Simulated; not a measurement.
# Hg8Mo2Na4, r2SCAN +U: a self-consistent calculation at fixed positions

Program: an electronic-structure code (development build), plane waves with its own PAW datasets. The cell is a known structure type with other elements put in, at an estimated volume. It was generated, and needn't be a real material.

## Input

Lengths are in Å, energies in eV and positions fractional. Keys for the starting density, mixing and convergence are left out.

```yaml
crystal:
  lattice:
    - [0.0, 5.620651, 5.620651]
    - [5.620651, 0.0, 5.620651]
    - [5.620651, 5.620651, 0.0]
  atoms:
    - { symbol: Hg, position: [0.26271, 0.26271, 0.26271] }
    - { symbol: Hg, position: [0.28813, 0.73729, 0.73729] }
    - { symbol: Hg, position: [0.26271, 0.26271, 0.71187] }
    - { symbol: Hg, position: [0.73729, 0.28813, 0.73729] }
    - { symbol: Hg, position: [0.71187, 0.26271, 0.26271] }
    - { symbol: Hg, position: [0.73729, 0.73729, 0.73729] }
    - { symbol: Hg, position: [0.26271, 0.71187, 0.26271] }
    - { symbol: Hg, position: [0.73729, 0.73729, 0.28813] }
    - { symbol: Mo, position: [0.375, 0.375, 0.375] }
    - { symbol: Mo, position: [0.625, 0.625, 0.625] }
    - { symbol: Na, position: [0.0, 0.0, 0.0] }
    - { symbol: Na, position: [0.5, 0.0, 0.0] }
    - { symbol: Na, position: [0.0, 0.0, 0.5] }
    - { symbol: Na, position: [0.0, 0.5, 0.0] }
kpoints:
  mp_grid: { grid: [3, 3, 3], shift: [0.0, 0.0, 0.0] }
magnetization:
  spin_polarized: false
scf:
  occupations: { method: fermi_dirac }
  lower_state_search: "off"
hamiltonian:
  pseudopotentials: { kind: paw }
  xc: r2scan
  hubbard:
    projectors: all-electron-ortho-atomic
    sites: [{ species: Mo, l: d, u_eff: 2.3 }]
basis:
  ecutwfc: 500
```

## Result

- Free energy: -126485.8858 eV per cell, -9034.7061 eV per atom (its zero depends on the PAW datasets)
- Energy extrapolated to zero smearing: -126485.8120 eV per cell
- Valence electrons: 224
- k-points at the start of the run: 4
- Spin: not polarised

Electrons near each atom are the smooth valence density's integral over a sphere (radii in Å: Hg 1.40, Mo 1.40, Na 1.40). The spheres may overlap, only waves up to 11 Å⁻¹ are summed, and the values aren't ionic charges.

| Atom | Electrons |
|---|---|
| Hg 1 | 18.94 |
| Hg 2 | 18.94 |
| Hg 3 | 18.94 |
| Hg 4 | 18.94 |
| Hg 5 | 18.94 |
| Hg 6 | 18.94 |
| Hg 7 | 18.94 |
| Hg 8 | 18.94 |
| Mo 9 | 14.21 |
| Mo 10 | 14.21 |
| Na 11 | 8.35 |
| Na 12 | 8.35 |
| Na 13 | 8.35 |
| Na 14 | 8.35 |

Eigenvalues of the Hubbard occupation matrices (for one spin):

- Mo 9 4d: 0.51 0.51 0.51 0.87 0.87
- Mo 10 4d: 0.51 0.51 0.51 0.87 0.87

Long-wave Fourier components of the smooth valence density, as its integral over the cell times exp(-iG·r), in electrons:

| h k l | d, Å | Re | Im |
|---|---|---|---|
| 0 0 1 | 6.490 | -18.0 | 0.00 |
| 0 1 0 | 6.490 | -18.0 | 0.00 |
| 1 0 0 | 6.490 | -18.0 | 0.00 |
| 1 1 1 | 6.490 | 18.0 | 0.00 |
| 0 1 -1 | 3.974 | 22.7 | 0.00 |
| 1 0 -1 | 3.974 | 22.7 | 0.00 |
| 1 1 2 | 3.974 | -22.7 | 0.00 |
| 1 2 1 | 3.974 | -22.7 | 0.00 |
| 1 -1 0 | 3.974 | 22.7 | 0.00 |
| 2 1 1 | 3.974 | -22.7 | 0.00 |
| 0 1 2 | 3.389 | 30.7 | 0.00 |
| 0 2 1 | 3.389 | 30.7 | 0.00 |
| 1 0 2 | 3.389 | 30.7 | 0.00 |
| 1 1 -1 | 3.389 | -30.7 | 0.00 |

This state isn't known to be the ground state.
